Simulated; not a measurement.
# PrSi2Fe2, PBE: a self-consistent calculation at fixed positions

Program: an electronic-structure code (development build), plane waves with its own PAW datasets. The cell matches entry 1527752 of the Crystallography Open Database, at 1.009 times its volume per atom.

## Input

Lengths are in Å, energies in eV and positions fractional. Keys for the starting density, mixing and convergence are left out.

```yaml
crystal:
  lattice:
    - [-2.01653533, 2.01653533, 5.02804856]
    - [2.01653533, -2.01653533, 5.02804856]
    - [2.01653533, 2.01653533, -5.02804856]
  atoms:
    - { symbol: Pr, position: [0.0, 0.0, 0.0], spin: 2, spin_axis: [0.57604, 0.81675, 0.03314] }
    - { symbol: Si, position: [0.3648, 0.3648, 0.0] }
    - { symbol: Si, position: [0.6352, 0.6352, 0.0] }
    - { symbol: Fe, position: [0.75, 0.25, 0.5], spin: 4, spin_axis: [0.56545, 0.63034, 0.53191] }
    - { symbol: Fe, position: [0.25, 0.75, 0.5], spin: 4, spin_axis: [0.17525, -0.10106, -0.97932] }
kpoints:
  mp_grid: { grid: [5, 5, 6], shift: [0.5, 0.5, 0.0] }
magnetization:
  noncollinear: true
  spin_orbit: false
scf:
  occupations: { method: fermi_dirac }
hamiltonian:
  pseudopotentials: { kind: paw }
  xc: pbe
basis:
  ecutwfc: 420
```

## Result

- Free energy: -17170.3385 eV per cell, -3434.0677 eV per atom (its zero depends on the PAW datasets)
- Energy extrapolated to zero smearing: -17170.2112 eV per cell
- Valence electrons: 53
- k-points at the start of the run: 80
- Spin: spinor wavefunctions
- Total spin moment of the cell: about (0.7, 1.1, 0.1) μB

Electrons near each atom are the smooth valence density's integral over a sphere (radii in Å: Pr 1.40, Si 1.40, Fe 1.40). The spheres may overlap, only waves up to 11 Å⁻¹ are summed, and the values aren't ionic charges. The spin moments are the program's own, under a smooth weight round each atom that overlaps its neighbours', so an atom can show some of a neighbour's spin and they needn't add up to the total.

| Atom | Electrons | Spin moment (x, y, z), μB |
|---|---|---|
| Pr 1 | 10.43 | 0.96, 1.56, 0.21 |
| Si 2 | 3.74 | 0.01, 0.01, 0.00 |
| Si 3 | 3.74 | 0.01, 0.01, 0.00 |
| Fe 4 | 16.01 | -0.24, -0.38, -0.05 |
| Fe 5 | 16.01 | -0.24, -0.39, -0.05 |

Long-wave Fourier components of the smooth valence density, as its integral over the cell times exp(-iG·r), in electrons:

| h k l | d, Å | Re | Im |
|---|---|---|---|
| 1 1 -1 | 5.028 | -19.6 | 0.00 |
| 0 1 0 | 3.743 | 4.99 | 0.00 |
| 0 1 -1 | 3.743 | 4.99 | 0.00 |
| 1 0 0 | 3.743 | 4.99 | 0.00 |
| 1 0 -1 | 3.743 | 4.99 | 0.00 |
| 0 0 1 | 2.852 | -15.2 | 0.00 |
| 1 -1 0 | 2.852 | -15.2 | 0.00 |
| 1 2 -2 | 2.578 | 5.44 | 0.00 |
| 1 2 -1 | 2.578 | 5.44 | 0.00 |
| 2 1 -2 | 2.578 | 5.44 | 0.00 |
| 2 1 -1 | 2.578 | 5.44 | 0.00 |
| 2 2 -2 | 2.514 | 23.3 | 0.00 |
| 0 2 -1 | 2.481 | 24.0 | 0.00 |
| 1 1 0 | 2.481 | 24.0 | 0.00 |

This state isn't known to be the ground state. An open f shell has many self-consistent states, and a run often ends in a higher one.
